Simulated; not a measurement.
# FeCoTiRh, PBE: a self-consistent calculation at fixed positions

Program: an electronic-structure code (development build), plane waves with its own PAW datasets. The cell is a known structure type with other elements put in, at an estimated volume, with no exact symmetry. It was generated, and needn't be a real material.

## Input

Lengths are in Å, energies in eV and positions fractional. Keys for the starting density, mixing and convergence are left out.

```yaml
crystal:
  lattice:
    - [3.95256964, 0.00497254, -0.05241473]
    - [0.22945305, 3.77087721, 0.10541558]
    - [0.19267107, 0.08058987, 3.59771267]
  atoms:
    - { symbol: Fe, position: [0.006871069, 0.978159706, 0.005440898], spin: 2.31, spin_axis: [0.0, 0.0, 1.0] }
    - { symbol: Co, position: [0.006710937, 0.505811091, 0.513899532], spin: 1.73, spin_axis: [0.94578, 0.0, -0.3248] }
    - { symbol: Ti, position: [0.48093975, 0.986047824, 0.508087546] }
    - { symbol: Rh, position: [0.528885546, 0.512332392, 0.986175234] }
kpoints:
  mp_grid: { grid: [5, 5, 5], shift: [0.5, 0.0, 0.0] }
magnetization:
  noncollinear: true
  spin_orbit: false
scf:
  occupations: { method: fermi_dirac }
hamiltonian:
  pseudopotentials: { kind: paw }
  xc: pbe
basis:
  ecutwfc: 420
```

## Result

The moments were held by a constraint that the input above leaves out: spin_locking {"lock_directions": true}.

- Free energy: -18510.1745 eV per cell, -4627.5436 eV per atom (its zero depends on the PAW datasets)
- Energy extrapolated to zero smearing: -18510.0880 eV per cell
- Valence electrons: 62
- k-points at the start of the run: 63
- Spin: spinor wavefunctions
- Total spin moment of the cell: about (0.0, 0.0, 2.1) μB

Electrons near each atom are the smooth valence density's integral over a sphere (radii in Å: Fe 1.40, Co 1.39, Ti 1.40, Rh 1.40). The spheres may overlap, only waves up to 11 Å⁻¹ are summed, and the values aren't ionic charges. The spin moments are the program's own, under a smooth weight round each atom that overlaps its neighbours', so an atom can show some of a neighbour's spin and they needn't add up to the total.

| Atom | Electrons | Spin moment (x, y, z), μB |
|---|---|---|
| Fe 1 | 15.76 | 0.00, 0.00, 2.14 |
| Co 2 | 16.82 | 0.00, 0.00, 0.01 |
| Ti 3 | 11.20 | 0.00, 0.00, -0.20 |
| Rh 4 | 16.47 | 0.00, 0.00, 0.09 |

Long-wave Fourier components of the smooth valence density, as its integral over the cell times exp(-iG·r), in electrons:

| h k l | d, Å | Re | Im |
|---|---|---|---|
| 1 0 0 | 3.943 | 5.78 | 0.10 |
| 0 1 0 | 3.767 | -5.27 | 4.01 |
| 0 0 1 | 3.596 | 2.74 | 2.26 |
| 1 1 0 | 2.809 | 1.81 | -2.05 |
| 1 0 1 | 2.707 | -4.17 | 2.08 |
| 0 1 1 | 2.670 | 6.10 | -0.70 |
| 1 -1 0 | 2.646 | 1.59 | -3.01 |
| 1 0 -1 | 2.609 | -3.91 | 2.98 |
| 0 1 -1 | 2.537 | 6.31 | 2.95 |
| 1 1 1 | 2.286 | 33.3 | -1.68 |
| 1 1 -1 | 2.147 | 30.9 | 0.06 |
| 1 -1 -1 | 2.143 | 31.2 | -1.43 |
| 1 -1 1 | 2.120 | 30.9 | -3.02 |
| 2 0 0 | 1.971 | 28.2 | -2.70 |
